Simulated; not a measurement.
# OSc3B, r2SCAN: a self-consistent calculation at fixed positions

Program: an electronic-structure code (development build), plane waves with its own PAW datasets. The cell is a known structure type with other elements put in, at an estimated volume. It was generated, and needn't be a real material.

## Input

Lengths are in Å, energies in eV and positions fractional. Keys for the starting density, mixing and convergence are left out.

```yaml
crystal:
  lattice:
    - [4.090537, 0.0, 0.0]
    - [0.0, 4.090537, 0.0]
    - [0.0, 0.0, 4.090537]
  atoms:
    - { symbol: O, position: [0.0, 0.0, 0.0] }
    - { symbol: Sc, position: [0.0, 0.5, 0.5] }
    - { symbol: Sc, position: [0.5, 0.0, 0.5] }
    - { symbol: Sc, position: [0.5, 0.5, 0.0] }
    - { symbol: B, position: [0.5, 0.5, 0.5] }
kpoints:
  mp_grid: { grid: [5, 5, 5], shift: [0.0, 0.0, 0.0] }
magnetization:
  spin_polarized: false
scf:
  occupations: { method: fermi_dirac }
  lower_state_search: "off"
hamiltonian:
  pseudopotentials: { kind: paw }
  xc: r2scan
basis:
  ecutwfc: 500
```

## Result

- Free energy: -7142.8751 eV per cell, -1428.5750 eV per atom (its zero depends on the PAW datasets)
- Energy extrapolated to zero smearing: -7142.8147 eV per cell
- Valence electrons: 42
- k-points at the start of the run: 10
- Spin: not polarised

Electrons near each atom are the smooth valence density's integral over a sphere (radii in Å: O 0.95, Sc 1.40, B 1.15). The spheres may overlap, only waves up to 11 Å⁻¹ are summed, and the values aren't ionic charges.

| Atom | Electrons |
|---|---|
| O 1 | 5.44 |
| Sc 2 | 10.20 |
| Sc 3 | 10.20 |
| Sc 4 | 10.20 |
| B 5 | 3.78 |

Long-wave Fourier components of the smooth valence density, as its integral over the cell times exp(-iG·r), in electrons:

| h k l | d, Å | Re | Im |
|---|---|---|---|
| 0 0 1 | 4.090 | -5.18 | 0.00 |
| 0 1 0 | 4.090 | -5.18 | 0.00 |
| 1 0 0 | 4.090 | -5.18 | 0.00 |
| 0 1 1 | 2.892 | -0.09 | 0.00 |
| 0 1 -1 | 2.892 | -0.09 | 0.00 |
| 1 0 1 | 2.892 | -0.09 | 0.00 |
| 1 0 -1 | 2.892 | -0.09 | 0.00 |
| 1 1 0 | 2.892 | -0.09 | 0.00 |
| 1 -1 0 | 2.892 | -0.09 | 0.00 |
| 1 1 1 | 2.362 | 17.9 | 0.00 |
| 1 1 -1 | 2.362 | 17.9 | 0.00 |
| 1 -1 1 | 2.362 | 17.9 | 0.00 |
| 1 -1 -1 | 2.362 | 17.9 | 0.00 |
| 0 0 2 | 2.045 | 16.3 | 0.00 |

This state isn't known to be the ground state.
